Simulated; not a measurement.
# NiCr2S4, r2SCAN +U: a self-consistent calculation at fixed positions

Program: an electronic-structure code (development build), plane waves with its own PAW datasets. The cell matches entry 1008079 of the Crystallography Open Database, at 1.045 times its volume per atom.

## Input

Lengths are in Å, energies in eV and positions fractional. Keys for the starting density, mixing and convergence are left out.

```yaml
crystal:
  lattice:
    - [-3.11752031, 1.73529891, 5.65145249]
    - [2.91036012, -1.73529891, 5.65145249]
    - [3.11752031, 1.73529891, -5.65145249]
  atoms:
    - { symbol: Ni, position: [0.5, 0.5, 0.0] }
    - { symbol: Cr, position: [0.242, 0.2513, 0.0093] }
    - { symbol: Cr, position: [0.758, 0.7487, 0.9907] }
    - { symbol: S, position: [0.87, 0.218, 0.348] }
    - { symbol: S, position: [0.13, 0.782, 0.652] }
    - { symbol: S, position: [0.381, 0.704, 0.323] }
    - { symbol: S, position: [0.619, 0.296, 0.677] }
kpoints:
  mp_grid: { grid: [5, 4, 6], shift: [0.5, 0.0, 0.0] }
magnetization:
  spin_polarized: true
scf:
  occupations: { method: fermi_dirac }
hamiltonian:
  pseudopotentials: { kind: paw }
  xc: r2scan
  hubbard:
    projectors: all-electron-ortho-atomic
    sites:
      - { species: Cr, l: d, u: 7.73, j: 0.96 }
      - { species: Ni, l: d, u: 4.14, j: 0.87 }
basis:
  ecutwfc: 500
```

## Result

- Free energy: -16232.7600 eV per cell, -2318.9657 eV per atom (its zero depends on the PAW datasets)
- Energy extrapolated to zero smearing: -16232.7583 eV per cell
- Valence electrons: 70
- k-points at the start of the run: 62
- Spin: collinear
- Total spin moment of the cell: about 8.0 μB

Electrons near each atom are the smooth valence density's integral over a sphere (radii in Å: Ni 1.38, Cr 1.40, S 1.32). The spheres may overlap, only waves up to 11 Å⁻¹ are summed, and the values aren't ionic charges. The spin moments are the program's own, from other spheres that don't overlap.

| Atom | Electrons | Spin moment, μB |
|---|---|---|
| Ni 1 | 17.40 | 1.56 |
| Cr 2 | 13.21 | 3.29 |
| Cr 3 | 13.21 | 3.29 |
| S 4 | 5.51 | -0.12 |
| S 5 | 5.51 | -0.12 |
| S 6 | 5.45 | -0.27 |
| S 7 | 5.45 | -0.27 |

Long-wave Fourier components of the smooth valence density, as its integral over the cell times exp(-iG·r), in electrons:

| h k l | d, Å | Re | Im |
|---|---|---|---|
| 1 1 -1 | 5.652 | -7.73 | 0.00 |
| 1 0 -1 | 5.359 | -13.9 | 0.00 |
| 0 1 0 | 5.278 | -17.1 | 0.00 |
| 0 1 -1 | 3.318 | -13.3 | 0.00 |
| 1 0 0 | 3.318 | -13.3 | 0.00 |
| 2 1 -2 | 3.221 | -15.8 | 0.00 |
| 1 2 -1 | 3.169 | -15.5 | 0.00 |
| 1 -1 -1 | 3.013 | 27.0 | 0.00 |
| 0 0 1 | 3.008 | 26.7 | 0.00 |
| 1 -1 0 | 3.008 | 26.7 | 0.00 |
| 2 2 -2 | 2.826 | 21.2 | 0.00 |
| 2 0 -2 | 2.679 | 3.16 | 0.00 |
| 2 0 -1 | 2.665 | -11.4 | 0.00 |
| 1 1 -2 | 2.665 | -11.4 | 0.00 |

This state isn't known to be the ground state.
